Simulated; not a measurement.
# ON, r2SCAN: a self-consistent calculation at fixed positions

Program: an electronic-structure code (development build), plane waves with its own PAW datasets. The system is an isolated atom, molecule or cluster in a periodic box.

## Input

Lengths are in Å, energies in eV and positions fractional. Keys for the starting density, mixing and convergence are left out.

```yaml
crystal:
  lattice:
    - [8.637204, 0.0, 0.0]
    - [0.0, 7.97227, 0.0]
    - [0.0, 0.0, 9.061944]
  atoms:
    - { symbol: O, position: [0.541503093, 0.493261833, 0.55582636], spin: 0.0 }
    - { symbol: "N", position: [0.458496907, 0.506738167, 0.44417364], spin: 1.0 }
kpoints:
  mp_grid: { grid: [1, 1, 1], shift: [0.0, 0.0, 0.0] }
magnetization:
  spin_polarized: true
scf:
  occupations: { method: fermi_dirac, width: 0.0129 }
hamiltonian:
  pseudopotentials: { kind: paw }
  xc: r2scan
basis:
  ecutwfc: 500
```

## Result

- Free energy: -949.4234 eV per cell, -474.7117 eV per atom (its zero depends on the PAW datasets)
- Energy extrapolated to zero smearing: -949.4234 eV per cell
- Valence electrons: 11
- k-points at the start of the run: 1
- Spin: collinear
- Total spin moment of the cell: about 1.0 μB

Electrons near each atom are the smooth valence density's integral over a sphere (radii in Å: O 0.95, N 1.02). The spheres may overlap, only waves up to 11 Å⁻¹ are summed, and the values aren't ionic charges. The spin moments are the program's own, from other spheres that don't overlap.

| Atom | Electrons | Spin moment, μB |
|---|---|---|
| O 1 | 5.80 | 0.19 |
| N 2 | 5.06 | 0.32 |

Long-wave Fourier components of the smooth valence density, as its integral over the cell times exp(-iG·r), in electrons:

| h k l | d, Å | Re | Im |
|---|---|---|---|
| 0 0 1 | 9.062 | -9.83 | 0.36 |
| 1 0 0 | 8.637 | -10.1 | 0.27 |
| 0 1 0 | 7.972 | -10.4 | -0.04 |
| 1 0 1 | 6.252 | 8.11 | -0.62 |
| 1 0 -1 | 6.252 | 9.90 | 0.10 |
| 0 1 1 | 5.986 | 9.45 | -0.32 |
| 0 1 -1 | 5.986 | 9.14 | 0.41 |
| 1 1 0 | 5.858 | 9.63 | -0.23 |
| 1 -1 0 | 5.858 | 9.41 | -0.32 |
| 1 1 1 | 4.920 | -7.92 | 0.58 |
| 1 1 -1 | 4.920 | -9.33 | -0.14 |
| 1 -1 1 | 4.920 | -7.43 | 0.66 |
| 1 -1 -1 | 4.920 | -9.41 | -0.05 |
| 0 0 2 | 4.531 | 6.92 | -0.72 |

This state isn't known to be the ground state.
